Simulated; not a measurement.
# LuZn5, PBE: a self-consistent calculation at fixed positions

Program: an electronic-structure code (development build), plane waves with its own PAW datasets. The cell is a known structure type with other elements put in, then strained and with its atoms displaced. It was generated, and needn't be a real material.

## Input

Lengths are in Å, energies in eV and positions fractional. Keys for the starting density, mixing and convergence are left out.

```yaml
crystal:
  lattice:
    - [2.617399, 4.576468, -0.051726]
    - [-2.578864, 4.55422, -0.004493]
    - [-0.036984, -0.025416, 4.169432]
  atoms:
    - { symbol: Lu, position: [0.007717, 0.99542, 0.999435] }
    - { symbol: Zn, position: [0.503849, 0.48977, 0.506705] }
    - { symbol: Zn, position: [0.49739, 0.004131, 0.514327] }
    - { symbol: Zn, position: [0.992452, 0.505551, 0.498986] }
    - { symbol: Zn, position: [0.337234, 0.331923, 0.00347] }
    - { symbol: Zn, position: [0.669439, 0.662469, 0.987314] }
kpoints:
  mp_grid: { grid: [4, 4, 4], shift: [0.5, 0.0, 0.0] }
magnetization:
  spin_polarized: false
scf:
  occupations: { method: fermi_dirac }
  lower_state_search: "off"
hamiltonian:
  pseudopotentials: { kind: paw }
  xc: pbe
basis:
  ecutwfc: 420
```

## Result

- Free energy: -31328.9447 eV per cell, -5221.4908 eV per atom (its zero depends on the PAW datasets)
- Energy extrapolated to zero smearing: -31328.9150 eV per cell
- Valence electrons: 85
- k-points at the start of the run: 32
- Spin: not polarised

Electrons near each atom are the smooth valence density's integral over a sphere (radii in Å: Lu 1.40, Zn 1.40). The spheres may overlap, only waves up to 11 Å⁻¹ are summed, and the values aren't ionic charges.

| Atom | Electrons |
|---|---|
| Lu 1 | 22.73 |
| Zn 2 | 11.51 |
| Zn 3 | 11.53 |
| Zn 4 | 11.51 |
| Zn 5 | 11.51 |
| Zn 6 | 11.50 |

Long-wave Fourier components of the smooth valence density, as its integral over the cell times exp(-iG·r), in electrons:

| h k l | d, Å | Re | Im |
|---|---|---|---|
| 1 1 0 | 4.565 | 0.70 | 0.00 |
| 1 0 0 | 4.532 | 0.41 | -0.23 |
| 0 1 0 | 4.500 | 0.35 | -0.14 |
| 0 0 1 | 4.169 | 10.2 | 1.88 |
| 1 0 -1 | 3.102 | 18.1 | 0.20 |
| 1 1 -1 | 3.097 | 16.9 | -0.08 |
| 0 1 1 | 3.073 | 16.5 | 1.06 |
| 1 1 1 | 3.060 | 18.2 | -1.15 |
| 0 1 -1 | 3.044 | 17.8 | 0.53 |
| 1 0 1 | 3.035 | 16.4 | -2.50 |
| 2 1 0 | 2.636 | 23.5 | -2.00 |
| 1 2 0 | 2.616 | 23.4 | -0.34 |
| 1 -1 0 | 2.598 | 23.2 | -3.45 |
| 2 2 0 | 2.283 | 27.9 | 0.10 |

This state isn't known to be the ground state.
